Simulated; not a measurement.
# Mg4Zn4Ag8, PBE: a self-consistent calculation at fixed positions

Program: an electronic-structure code (development build), plane waves with its own PAW datasets. The cell is strained, with displaced atoms. It was generated, and needn't be a real material.

## Input

Lengths are in Å, energies in eV and positions fractional. Keys for the starting density, mixing and convergence are left out.

```yaml
crystal:
  lattice:
    - [-6.436818, 3.238957, 3.230012]
    - [3.217887, -3.208729, 6.428753]
    - [3.208874, 3.213163, 0.006724]
  atoms:
    - { symbol: Mg, position: [0.005128, 0.005115, 0.978812] }
    - { symbol: Mg, position: [0.030247, 0.494643, 0.514247] }
    - { symbol: Mg, position: [0.466114, 0.73968, 0.230195] }
    - { symbol: Mg, position: [0.508675, 0.265396, 0.748562] }
    - { symbol: Zn, position: [0.244973, 0.386868, 0.08824] }
    - { symbol: Zn, position: [0.27014, 0.857377, 0.610336] }
    - { symbol: Zn, position: [0.745946, 0.133047, 0.352017] }
    - { symbol: Zn, position: [0.753164, 0.636868, 0.896237] }
    - { symbol: Ag, position: [0.146439, 0.178507, 0.575909] }
    - { symbol: Ag, position: [0.091479, 0.692665, 0.063688] }
    - { symbol: Ag, position: [0.619888, 0.952884, 0.801227] }
    - { symbol: Ag, position: [0.647813, 0.43751, 0.308694] }
    - { symbol: Ag, position: [0.39144, 0.581955, 0.671978] }
    - { symbol: Ag, position: [0.368375, 0.063115, 0.164653] }
    - { symbol: Ag, position: [0.859228, 0.304576, 0.950428] }
    - { symbol: Ag, position: [0.855009, 0.801214, 0.433105] }
kpoints:
  mp_grid: { grid: [3, 3, 4], shift: [0.5, 0.0, 0.5] }
magnetization:
  spin_polarized: false
scf:
  occupations: { method: fermi_dirac }
  lower_state_search: "off"
hamiltonian:
  pseudopotentials: { kind: paw }
  xc: pbe
basis:
  ecutwfc: 420
```

## Result

- Free energy: -81697.5646 eV per cell, -5106.0978 eV per atom (its zero depends on the PAW datasets)
- Energy extrapolated to zero smearing: -81697.4913 eV per cell
- Valence electrons: 240
- k-points at the start of the run: 18
- Spin: not polarised

Electrons near each atom are the smooth valence density's integral over a sphere (radii in Å: Mg 1.40, Zn 1.40, Ag 1.40). The spheres may overlap, only waves up to 11 Å⁻¹ are summed, and the values aren't ionic charges.

| Atom | Electrons |
|---|---|
| Mg 1 | 9.09 |
| Mg 2 | 9.07 |
| Mg 3 | 9.11 |
| Mg 4 | 9.13 |
| Zn 5 | 11.18 |
| Zn 6 | 11.32 |
| Zn 7 | 11.26 |
| Zn 8 | 11.34 |
| Ag 9 | 18.13 |
| Ag 10 | 18.20 |
| Ag 11 | 18.13 |
| Ag 12 | 18.16 |
| Ag 13 | 18.26 |
| Ag 14 | 18.12 |
| Ag 15 | 18.17 |
| Ag 16 | 18.11 |

Long-wave Fourier components of the smooth valence density, as its integral over the cell times exp(-iG·r), in electrons:

| h k l | d, Å | Re | Im |
|---|---|---|---|
| 0 1 0 | 7.754 | -0.19 | 2.05 |
| 1 0 0 | 7.455 | -2.66 | 2.65 |
| 1 -1 0 | 5.909 | -4.13 | -3.99 |
| 1 1 0 | 4.962 | -0.46 | -2.46 |
| 0 0 1 | 4.347 | 4.71 | 1.16 |
| 1 0 -1 | 4.341 | 0.05 | 7.56 |
| 0 2 0 | 3.877 | -5.76 | -7.22 |
| 1 -1 -1 | 3.875 | 4.63 | -8.82 |
| 0 1 -1 | 3.873 | 0.59 | -7.83 |
| 2 0 0 | 3.727 | -13.2 | 1.94 |
| 0 1 1 | 3.716 | -2.51 | -0.98 |
| 1 -2 0 | 3.713 | -4.98 | -2.22 |
| 1 1 -1 | 3.706 | -5.05 | 3.51 |
| 2 -1 0 | 3.612 | 7.24 | -7.75 |

This state isn't known to be the ground state.
